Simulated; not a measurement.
# EuMn2Bi2, r2SCAN: a self-consistent calculation at fixed positions

Program: an electronic-structure code (development build), plane waves with its own PAW datasets. The cell is a known structure type with other elements put in, then strained and with its atoms displaced. It was generated, and needn't be a real material.

## Input

Lengths are in Å, energies in eV and positions fractional. Keys for the starting density, mixing and convergence are left out.

```yaml
crystal:
  lattice:
    - [0.012101, 4.255324, -0.006865]
    - [4.238603, 0.012101, 0.042314]
    - [2.059682, 2.144366, -6.619217]
  atoms:
    - { symbol: Eu, position: [0.971905, 0.00529, 0.001522] }
    - { symbol: Mn, position: [0.255016, 0.762193, 0.504245] }
    - { symbol: Mn, position: [0.738742, 0.293783, 0.519527] }
    - { symbol: Bi, position: [0.326846, 0.352238, 0.2603] }
    - { symbol: Bi, position: [0.609238, 0.680028, 0.722329] }
kpoints:
  mp_grid: { grid: [5, 5, 3], shift: [0.5, 0.5, 0.5] }
magnetization:
  spin_polarized: false
scf:
  occupations: { method: fermi_dirac }
  lower_state_search: standard
hamiltonian:
  pseudopotentials: { kind: paw }
  xc: r2scan
basis:
  ecutwfc: 500
```

## Result

- Free energy: -41400.0553 eV per cell, -8280.0111 eV per atom (its zero depends on the PAW datasets)
- Energy extrapolated to zero smearing: -41399.8465 eV per cell
- Valence electrons: 77
- k-points at the start of the run: 38
- Spin: not polarised

Electrons near each atom are the smooth valence density's integral over a sphere (radii in Å: Eu 1.40, Mn 1.40, Bi 1.40). The spheres may overlap, only waves up to 11 Å⁻¹ are summed, and the values aren't ionic charges.

| Atom | Electrons |
|---|---|
| Eu 1 | 14.67 |
| Mn 2 | 14.53 |
| Mn 3 | 14.55 |
| Bi 4 | 13.08 |
| Bi 5 | 13.23 |

Long-wave Fourier components of the smooth valence density, as its integral over the cell times exp(-iG·r), in electrons:

| h k l | d, Å | Re | Im |
|---|---|---|---|
| 0 0 1 | 6.636 | -16.0 | 1.75 |
| 0 1 0 | 4.061 | -1.01 | 1.11 |
| 1 0 1 | 4.056 | -2.02 | -1.63 |
| 1 0 0 | 4.048 | -2.26 | -0.52 |
| 0 1 1 | 4.014 | -0.85 | -0.62 |
| 0 0 2 | 3.318 | 15.2 | -5.37 |
| 0 1 -1 | 3.091 | 25.7 | -2.66 |
| 1 0 2 | 3.072 | 22.9 | 5.36 |
| 1 0 -1 | 3.062 | 25.2 | 3.99 |
| 0 1 2 | 3.030 | 17.0 | 0.93 |
| 1 1 1 | 3.011 | 4.68 | 8.48 |
| 1 -1 0 | 2.994 | 4.18 | 2.68 |
| 1 1 0 | 2.755 | 23.4 | -2.31 |
| 1 -1 1 | 2.746 | 24.7 | 2.82 |

This state isn't known to be the ground state.
